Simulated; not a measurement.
# AlTiCu2, PBE: a self-consistent calculation at fixed positions

Program: an electronic-structure code (development build), plane waves with its own PAW datasets. The cell is strained, with displaced atoms. It was generated, and needn't be a real material.

## Input

Lengths are in Å, energies in eV and positions fractional. Keys for the starting density, mixing and convergence are left out.

```yaml
crystal:
  lattice:
    - [-0.003725, 2.994234, 2.990609]
    - [2.988788, -0.005903, 2.992787]
    - [2.990586, 2.998211, -0.007702]
  atoms:
    - { symbol: Al, position: [0.996553, 0.98255, 0.020799] }
    - { symbol: Ti, position: [0.519039, 0.50134, 0.456626] }
    - { symbol: Cu, position: [0.249809, 0.246136, 0.254466] }
    - { symbol: Cu, position: [0.742454, 0.733242, 0.769217] }
kpoints:
  mp_grid: { grid: [5, 5, 5], shift: [0.0, 0.0, 0.5] }
magnetization:
  spin_polarized: false
scf:
  occupations: { method: methfessel_paxton, width: 0.0297 }
  lower_state_search: "off"
hamiltonian:
  pseudopotentials: { kind: paw }
  xc: pbe
basis:
  ecutwfc: 420
```

## Result

- Free energy: -16288.5685 eV per cell, -4072.1421 eV per atom (its zero depends on the PAW datasets)
- Energy extrapolated to zero smearing: -16288.5684 eV per cell
- Valence electrons: 53
- k-points at the start of the run: 63
- Spin: not polarised

Electrons near each atom are the smooth valence density's integral over a sphere (radii in Å: Al 1.40, Ti 1.40, Cu 1.40). The spheres may overlap, only waves up to 11 Å⁻¹ are summed, and the values aren't ionic charges.

| Atom | Electrons |
|---|---|
| Al 1 | 2.45 |
| Ti 2 | 11.09 |
| Cu 3 | 18.91 |
| Cu 4 | 18.92 |

Long-wave Fourier components of the smooth valence density, as the integral over the cell of the density times exp(-iG·r), in electrons:

| h k l | d, Å | Re | Im |
|---|---|---|---|
| 0 0 1 | 3.464 | -5.49 | -2.45 |
| 0 1 0 | 3.461 | -8.48 | 0.09 |
| 1 0 0 | 3.458 | -7.88 | 0.98 |
| 1 1 1 | 3.452 | -6.60 | -1.17 |
| 1 0 1 | 2.999 | -21.4 | 2.53 |
| 1 1 0 | 2.995 | -21.2 | -3.47 |
| 0 1 1 | 2.991 | -21.6 | 2.20 |
| 0 1 -1 | 2.123 | 28.2 | 1.84 |
| 1 -1 0 | 2.119 | 28.6 | -1.52 |
| 1 0 -1 | 2.119 | 28.1 | 0.37 |
| 1 1 2 | 2.117 | 28.2 | 0.66 |
| 2 1 1 | 2.116 | 28.6 | 1.05 |
| 1 2 1 | 2.115 | 28.5 | 2.55 |
| 1 -1 1 | 1.810 | -3.00 | -0.80 |

This state isn't known to be the ground state.
